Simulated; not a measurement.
# HgH2K2, PBE: a self-consistent calculation at fixed positions

Program: an electronic-structure code (development build), plane waves with its own PAW datasets. The cell is a known structure type with other elements put in, at an estimated volume. It was generated, and needn't be a real material.

## Input

Lengths are in Å, energies in eV and positions fractional. Keys for the starting density, mixing and convergence are left out.

```yaml
crystal:
  lattice:
    - [0.0, 3.869588, 0.0]
    - [3.869588, 0.0, 0.0]
    - [1.934794, 1.934794, -6.897145]
  atoms:
    - { symbol: Hg, position: [0.0, 0.0, 0.0] }
    - { symbol: H, position: [0.1399, 0.1399, 0.7202] }
    - { symbol: H, position: [0.8601, 0.8601, 0.2798] }
    - { symbol: K, position: [0.3302, 0.3302, 0.3396] }
    - { symbol: K, position: [0.6698, 0.6698, 0.6604] }
kpoints:
  mp_grid: { grid: [5, 5, 3], shift: [0.5, 0.5, 0.0] }
magnetization:
  spin_polarized: false
scf:
  occupations: { method: fermi_dirac }
  lower_state_search: "off"
hamiltonian:
  pseudopotentials: { kind: paw }
  xc: pbe
basis:
  ecutwfc: 420
```

## Result

- Free energy: -16920.1227 eV per cell, -3384.0245 eV per atom (its zero depends on the PAW datasets)
- Energy extrapolated to zero smearing: -16920.0968 eV per cell
- Valence electrons: 40
- k-points at the start of the run: 24
- Spin: not polarised

Electrons near each atom are the smooth valence density's integral over a sphere (radii in Å: Hg 1.40, H 0.66, K 1.40). The spheres may overlap, only waves up to 11 Å⁻¹ are summed, and the values aren't ionic charges.

| Atom | Electrons |
|---|---|
| Hg 1 | 18.57 |
| H 2 | 0.63 |
| H 3 | 0.63 |
| K 4 | 7.88 |
| K 5 | 7.88 |

Long-wave Fourier components of the smooth valence density, as its integral over the cell times exp(-iG·r), in electrons:

| h k l | d, Å | Re | Im |
|---|---|---|---|
| 0 0 1 | 6.897 | 9.54 | 0.00 |
| 0 1 0 | 3.726 | 9.88 | 0.00 |
| 0 1 1 | 3.726 | 9.87 | 0.00 |
| 1 0 0 | 3.726 | 9.88 | 0.00 |
| 1 0 1 | 3.726 | 9.87 | 0.00 |
| 0 0 2 | 3.449 | 7.55 | 0.00 |
| 0 1 2 | 2.961 | 20.9 | 0.00 |
| 0 1 -1 | 2.961 | 20.9 | 0.00 |
| 1 0 2 | 2.961 | 20.9 | 0.00 |
| 1 0 -1 | 2.961 | 20.9 | 0.00 |
| 1 1 1 | 2.736 | 22.2 | 0.00 |
| 1 -1 0 | 2.736 | 22.2 | 0.00 |
| 1 1 0 | 2.543 | 5.77 | 0.00 |
| 1 1 2 | 2.543 | 5.77 | 0.00 |

This state isn't known to be the ground state.
